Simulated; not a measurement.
# BiSm, r2SCAN: a self-consistent calculation at fixed positions

Program: an electronic-structure code (development build), plane waves with its own PAW datasets. The cell is a crystal's, with a point defect. It was generated, and needn't be a real material.

## Input

Lengths are in Å, energies in eV and positions fractional. Keys for the starting density, mixing and convergence are left out.

```yaml
crystal:
  lattice:
    - [0.034858, 3.238328, 3.300852]
    - [3.064553, 0.115806, 3.219904]
    - [3.117537, 3.210363, 0.062823]
  atoms:
    - { symbol: Bi, position: [0.990986, 0.007408, 0.010452] }
    - { symbol: Sm, position: [0.498225, 0.476562, 0.508258] }
kpoints:
  mp_grid: { grid: [5, 5, 5], shift: [0.5, 0.5, 0.5] }
magnetization:
  spin_polarized: false
scf:
  occupations: { method: fermi_dirac, width: 0.0832 }
  lower_state_search: standard
hamiltonian:
  pseudopotentials: { kind: paw }
  xc: r2scan
basis:
  ecutwfc: 500
```

## Result

- Free energy: -20666.1590 eV per cell, -10333.0795 eV per atom (its zero depends on the PAW datasets)
- Energy extrapolated to zero smearing: -20666.0961 eV per cell
- Valence electrons: 31
- k-points at the start of the run: 63
- Spin: not polarised

Electrons near each atom are the smooth valence density's integral over a sphere (radii in Å: Bi 1.40, Sm 1.40). The spheres may overlap, only waves up to 11 Å⁻¹ are summed, and the values aren't ionic charges.

| Atom | Electrons |
|---|---|
| Bi 1 | 13.12 |
| Sm 2 | 13.69 |

Long-wave Fourier components of the smooth valence density, as the integral over the cell of the density times exp(-iG·r), in electrons:

| h k l | d, Å | Re | Im |
|---|---|---|---|
| 1 1 1 | 3.723 | -0.55 | -1.65 |
| 1 0 0 | 3.666 | -0.59 | 0.43 |
| 0 0 1 | 3.630 | -0.60 | -0.10 |
| 0 1 0 | 3.547 | -0.50 | -1.91 |
| 1 1 0 | 3.226 | 17.7 | 1.54 |
| 1 0 1 | 3.163 | 17.5 | -0.44 |
| 0 1 1 | 3.073 | 16.8 | -0.08 |
| 2 1 1 | 2.311 | 11.9 | 0.76 |
| 1 1 2 | 2.236 | 11.3 | -0.30 |
| 1 0 -1 | 2.233 | 11.3 | 1.03 |
| 1 2 1 | 2.218 | 11.0 | 1.00 |
| 0 1 -1 | 2.209 | 11.1 | 1.30 |
| 1 -1 0 | 2.173 | 10.8 | -0.28 |
| 2 2 1 | 1.959 | -0.69 | -1.50 |

This state isn't known to be the ground state. Spin polarisation was switched off, and a magnetic state may lie much lower.
